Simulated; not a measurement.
# Sr2Co2O6, r2SCAN +U: a self-consistent calculation at fixed positions

Program: an electronic-structure code (development build), plane waves with its own PAW datasets. The cell matches entry 1551939 of the Crystallography Open Database, at 0.965 times its volume per atom.

## Input

Lengths are in Å, energies in eV and positions fractional. Keys for the starting density, mixing and convergence are left out.

```yaml
crystal:
  lattice:
    - [3.78314351, 0.0, 3.78314351]
    - [0.0, 3.78314351, 0.0]
    - [3.78314351, 0.0, -3.78314351]
  atoms:
    - { symbol: Sr, position: [0.0, 0.0, 0.0] }
    - { symbol: Sr, position: [0.5, 0.0, 0.5] }
    - { symbol: Co, position: [0.0, 0.5, 0.5] }
    - { symbol: Co, position: [0.5, 0.5, 0.0] }
    - { symbol: O, position: [0.25, 0.5, 0.25] }
    - { symbol: O, position: [0.75, 0.5, 0.75] }
    - { symbol: O, position: [0.25, 0.5, 0.75] }
    - { symbol: O, position: [0.75, 0.5, 0.25] }
    - { symbol: O, position: [0.0, 0.0, 0.5] }
    - { symbol: O, position: [0.5, 0.0, 0.0] }
kpoints:
  mp_grid: { grid: [4, 5, 4], shift: [0.5, 0.5, 0.5] }
magnetization:
  spin_polarized: true
scf:
  occupations: { method: gaussian, width: 0.0235 }
hamiltonian:
  pseudopotentials: { kind: paw }
  xc: r2scan
  hubbard:
    projectors: all-electron-ortho-atomic
    sites: [{ species: Co, l: d, u_eff: 6.59 }]
basis:
  ecutwfc: 500
```

## Result

- Free energy: -20781.9807 eV per cell, -2078.1981 eV per atom (its zero depends on the PAW datasets)
- Energy extrapolated to zero smearing: -20781.9804 eV per cell
- Valence electrons: 90
- k-points at the start of the run: 40 (the crystal's symmetry wasn't imposed)
- Spin: collinear
- Total spin moment of the cell: about 2.0 μB

Electrons near each atom are the smooth valence density's integral over a sphere (radii in Å: Sr 1.40, Co 1.39, O 0.95). The spheres may overlap, only waves up to 11 Å⁻¹ are summed, and the values aren't ionic charges. The spin moments are the program's own, from other spheres that don't overlap.

| Atom | Electrons | Spin moment, μB |
|---|---|---|
| Sr 1 | 8.10 | 0.01 |
| Sr 2 | 8.10 | 0.01 |
| Co 3 | 17.84 | 2.08 |
| Co 4 | 17.84 | 2.08 |
| O 5 | 5.69 | -0.40 |
| O 6 | 5.69 | -0.40 |
| O 7 | 5.69 | -0.40 |
| O 8 | 5.69 | -0.40 |
| O 9 | 5.69 | -0.40 |
| O 10 | 5.69 | -0.40 |

Long-wave Fourier components of the smooth valence density, as its integral over the cell times exp(-iG·r), in electrons:

| h k l | d, Å | Re | Im |
|---|---|---|---|
| 0 1 0 | 3.783 | -25.4 | 0.00 |
| 1 0 1 | 3.783 | -25.5 | 0.00 |
| 1 0 -1 | 3.783 | -25.5 | 0.00 |
| 1 1 0 | 3.089 | 0.04 | 0.00 |
| 1 -1 0 | 3.089 | -0.04 | 0.00 |
| 0 0 2 | 2.675 | 22.9 | 0.00 |
| 1 1 1 | 2.675 | 22.9 | 0.00 |
| 1 1 -1 | 2.675 | 22.9 | 0.00 |
| 1 -1 1 | 2.675 | 22.9 | 0.00 |
| 1 -1 -1 | 2.675 | 22.9 | 0.00 |
| 2 0 0 | 2.675 | 23.0 | 0.00 |
| 0 1 2 | 2.184 | 5.56 | 0.00 |
| 0 1 -2 | 2.184 | 5.56 | 0.00 |
| 2 1 0 | 2.184 | 5.51 | 0.00 |

This state isn't known to be the ground state.
